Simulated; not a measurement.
# Sb12Re4, a composed functional: a self-consistent calculation at fixed positions

Program: an electronic-structure code (development build), plane waves with its own PAW datasets. The cell is a known structure type with other elements put in, at an estimated volume. It was generated, and needn't be a real material.

## Input

Lengths are in Å, energies in eV and positions fractional. Keys for the starting density, mixing and convergence are left out.

```yaml
crystal:
  lattice:
    - [-4.64529, 4.64529, 4.64529]
    - [4.64529, -4.64529, 4.64529]
    - [4.64529, 4.64529, -4.64529]
  atoms:
    - { symbol: Sb, position: [0.4892, 0.1572, 0.332] }
    - { symbol: Sb, position: [0.8252, 0.1572, 0.668] }
    - { symbol: Sb, position: [0.5108, 0.8428, 0.668] }
    - { symbol: Sb, position: [0.1748, 0.8428, 0.332] }
    - { symbol: Sb, position: [0.332, 0.4892, 0.1572] }
    - { symbol: Sb, position: [0.668, 0.8252, 0.1572] }
    - { symbol: Sb, position: [0.668, 0.5108, 0.8428] }
    - { symbol: Sb, position: [0.332, 0.1748, 0.8428] }
    - { symbol: Sb, position: [0.1572, 0.332, 0.4892] }
    - { symbol: Sb, position: [0.1572, 0.668, 0.8252] }
    - { symbol: Sb, position: [0.8428, 0.668, 0.5108] }
    - { symbol: Sb, position: [0.8428, 0.332, 0.1748] }
    - { symbol: Re, position: [0.5, 0.5, 0.5] }
    - { symbol: Re, position: [0.0, 0.0, 0.5] }
    - { symbol: Re, position: [0.5, 0.0, 0.0] }
    - { symbol: Re, position: [0.0, 0.5, 0.0] }
kpoints:
  mp_grid: { grid: [3, 3, 3], shift: [0.0, 0.0, 0.0] }
magnetization:
  spin_polarized: false
scf:
  occupations: { method: fermi_dirac }
  lower_state_search: "off"
hamiltonian:
  pseudopotentials: { kind: paw }
  xc: { exchange: slater, correlation: pbe }
basis:
  ecutwfc: 420
```

## Result

- Free energy: -117412.9276 eV per cell, -7338.3080 eV per atom (its zero depends on the PAW datasets)
- Energy extrapolated to zero smearing: -117412.7052 eV per cell
- Valence electrons: 240
- k-points at the start of the run: 4
- Spin: not polarised

Electrons near each atom are the smooth valence density's integral over a sphere (radii in Å: Sb 1.40, Re 1.40). The spheres may overlap, only waves up to 11 Å⁻¹ are summed, and the values aren't ionic charges.

| Atom | Electrons |
|---|---|
| Sb 1 | 13.20 |
| Sb 2 | 13.20 |
| Sb 3 | 13.20 |
| Sb 4 | 13.20 |
| Sb 5 | 13.20 |
| Sb 6 | 13.20 |
| Sb 7 | 13.20 |
| Sb 8 | 13.20 |
| Sb 9 | 13.20 |
| Sb 10 | 13.20 |
| Sb 11 | 13.20 |
| Sb 12 | 13.20 |
| Re 13 | 13.96 |
| Re 14 | 13.96 |
| Re 15 | 13.96 |
| Re 16 | 13.96 |

Long-wave Fourier components of the smooth valence density, as its integral over the cell times exp(-iG·r), in electrons:

| h k l | d, Å | Re | Im |
|---|---|---|---|
| 0 0 1 | 6.569 | -11.2 | 0.00 |
| 0 1 0 | 6.569 | -11.2 | 0.00 |
| 0 1 -1 | 6.569 | -11.2 | 0.00 |
| 1 0 0 | 6.569 | -11.2 | 0.00 |
| 1 0 -1 | 6.569 | -11.2 | 0.00 |
| 1 -1 0 | 6.569 | -11.2 | 0.00 |
| 1 1 -1 | 4.645 | -42.0 | 0.00 |
| 1 -1 1 | 4.645 | -42.0 | 0.00 |
| 1 -1 -1 | 4.645 | -42.0 | 0.00 |
| 0 2 -1 | 3.793 | -15.1 | 0.00 |
| 1 1 0 | 3.793 | -15.1 | 0.00 |
| 1 1 -2 | 3.793 | -15.1 | 0.00 |
| 2 0 -1 | 3.793 | -15.1 | 0.00 |
| 0 1 1 | 3.793 | -15.1 | 0.00 |

This state isn't known to be the ground state.
